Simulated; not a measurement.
# Y2Ge4Rh4, PBE: a self-consistent calculation at fixed positions

Program: an electronic-structure code (development build), plane waves with its own PAW datasets. The cell is strained, with displaced atoms. It was generated, and needn't be a real material.

## Input

Lengths are in Å, energies in eV and positions fractional. Keys for the starting density, mixing and convergence are left out.

```yaml
crystal:
  lattice:
    - [-0.013885, 8.468885, -0.059784]
    - [4.210226, -0.006943, 0.017285]
    - [2.080141, 2.150931, -5.206611]
  atoms:
    - { symbol: "Y", position: [0.995688, 0.005711, 0.99669] }
    - { symbol: "Y", position: [0.502949, 0.012147, 0.000767] }
    - { symbol: Ge, position: [0.177403, 0.36014, 0.246792] }
    - { symbol: Ge, position: [0.685934, 0.396414, 0.242778] }
    - { symbol: Ge, position: [0.29667, 0.63273, 0.766535] }
    - { symbol: Ge, position: [0.805575, 0.611481, 0.778421] }
    - { symbol: Rh, position: [0.388758, 0.234204, 0.49578] }
    - { symbol: Rh, position: [0.877962, 0.285362, 0.498391] }
    - { symbol: Rh, position: [0.127715, 0.749968, 0.496525] }
    - { symbol: Rh, position: [0.628528, 0.763425, 0.512293] }
kpoints:
  mp_grid: { grid: [3, 5, 4], shift: [0.0, 0.5, 0.0] }
magnetization:
  spin_polarized: false
scf:
  occupations: { method: fermi_dirac }
  lower_state_search: "off"
hamiltonian:
  pseudopotentials: { kind: paw }
  xc: pbe
basis:
  ecutwfc: 420
```

## Result

- Free energy: -50497.0614 eV per cell, -5049.7061 eV per atom (its zero depends on the PAW datasets)
- Energy extrapolated to zero smearing: -50496.9662 eV per cell
- Valence electrons: 146
- k-points at the start of the run: 31
- Spin: not polarised

Electrons near each atom are the smooth valence density's integral over a sphere (radii in Å: Y 1.40, Ge 1.40, Rh 1.40). The spheres may overlap, only waves up to 11 Å⁻¹ are summed, and the values aren't ionic charges.

| Atom | Electrons |
|---|---|
| Y 1 | 8.78 |
| Y 2 | 8.74 |
| Ge 3 | 13.31 |
| Ge 4 | 13.37 |
| Ge 5 | 13.25 |
| Ge 6 | 13.30 |
| Rh 7 | 16.33 |
| Rh 8 | 16.37 |
| Rh 9 | 16.38 |
| Rh 10 | 16.33 |

Long-wave Fourier components of the smooth valence density, as its integral over the cell times exp(-iG·r), in electrons:

| h k l | d, Å | Re | Im |
|---|---|---|---|
| 1 0 0 | 7.804 | 0.67 | 1.36 |
| 1 0 1 | 5.402 | 0.25 | 0.14 |
| 0 0 1 | 5.200 | -37.2 | 0.16 |
| 2 0 1 | 3.941 | -19.7 | -1.44 |
| 0 1 0 | 3.914 | -18.6 | -0.31 |
| 2 0 0 | 3.902 | -16.8 | -3.52 |
| 0 1 1 | 3.891 | -20.3 | 0.89 |
| 1 -1 0 | 3.723 | -4.19 | -4.26 |
| 1 0 -1 | 3.713 | 1.23 | 1.17 |
| 1 1 1 | 3.704 | 1.58 | 2.00 |
| 1 1 0 | 3.310 | -3.66 | -3.91 |
| 1 -1 -1 | 3.296 | 4.80 | 4.15 |
| 2 -1 0 | 2.990 | 6.24 | 5.74 |
| 2 1 1 | 2.981 | 6.31 | 7.10 |

This state isn't known to be the ground state.
